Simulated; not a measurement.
# SnTl2Cl6, PBE: a self-consistent calculation at fixed positions

Program: an electronic-structure code (development build), plane waves with its own PAW datasets. The cell is strained, with displaced atoms. It was generated, and needn't be a real material.

## Input

Lengths are in Å, energies in eV and positions fractional. Keys for the starting density, mixing and convergence are left out.

```yaml
crystal:
  lattice:
    - [-0.172133, 4.931468, 5.082641]
    - [4.74336, -0.163166, 5.073674]
    - [4.560827, 4.739968, 0.019367]
  atoms:
    - { symbol: Sn, position: [0.992411, 0.015028, 0.964926] }
    - { symbol: Tl, position: [0.240237, 0.297201, 0.234528] }
    - { symbol: Tl, position: [0.710883, 0.731128, 0.760833] }
    - { symbol: Cl, position: [0.784501, 0.251841, 0.228247] }
    - { symbol: Cl, position: [0.25387, 0.696048, 0.274999] }
    - { symbol: Cl, position: [0.18989, 0.798519, 0.784543] }
    - { symbol: Cl, position: [0.756209, 0.256473, 0.745163] }
    - { symbol: Cl, position: [0.269452, 0.18763, 0.815633] }
    - { symbol: Cl, position: [0.758841, 0.781958, 0.251678] }
kpoints:
  mp_grid: { grid: [3, 3, 3], shift: [0.5, 0.5, 0.0] }
magnetization:
  spin_polarized: false
scf:
  occupations: { method: fermi_dirac }
  lower_state_search: "off"
hamiltonian:
  pseudopotentials: { kind: paw }
  xc: pbe
basis:
  ecutwfc: 420
```

## Result

- Free energy: -35394.5493 eV per cell, -3932.7277 eV per atom (its zero depends on the PAW datasets)
- Energy extrapolated to zero smearing: -35394.5493 eV per cell
- Valence electrons: 82
- k-points at the start of the run: 14
- Spin: not polarised

Electrons near each atom are the smooth valence density's integral over a sphere (radii in Å: Sn 1.40, Tl 1.40, Cl 1.28). The spheres may overlap, only waves up to 11 Å⁻¹ are summed, and the values aren't ionic charges.

| Atom | Electrons |
|---|---|
| Sn 1 | 13.16 |
| Tl 2 | 11.12 |
| Tl 3 | 11.11 |
| Cl 4 | 6.25 |
| Cl 5 | 6.20 |
| Cl 6 | 6.74 |
| Cl 7 | 6.32 |
| Cl 8 | 6.28 |
| Cl 9 | 6.27 |

Long-wave Fourier components of the smooth valence density, as its integral over the cell times exp(-iG·r), in electrons:

| h k l | d, Å | Re | Im |
|---|---|---|---|
| 1 0 0 | 5.808 | 12.8 | 0.51 |
| 0 1 0 | 5.795 | 10.1 | -0.93 |
| 1 1 1 | 5.529 | 17.9 | 1.96 |
| 0 0 1 | 5.501 | 16.0 | 1.75 |
| 1 1 0 | 5.068 | 2.84 | -1.38 |
| 1 0 1 | 4.907 | 0.99 | -2.02 |
| 0 1 1 | 4.729 | 2.74 | 4.46 |
| 1 -1 0 | 3.537 | 16.6 | 3.34 |
| 2 1 1 | 3.536 | 15.2 | 7.57 |
| 0 1 -1 | 3.515 | 17.1 | -9.43 |
| 1 2 1 | 3.462 | 15.4 | 5.39 |
| 1 0 -1 | 3.453 | 17.0 | -1.03 |
| 1 1 2 | 3.287 | 14.5 | 2.93 |
| 2 1 0 | 3.052 | 16.4 | 1.43 |

This state isn't known to be the ground state.
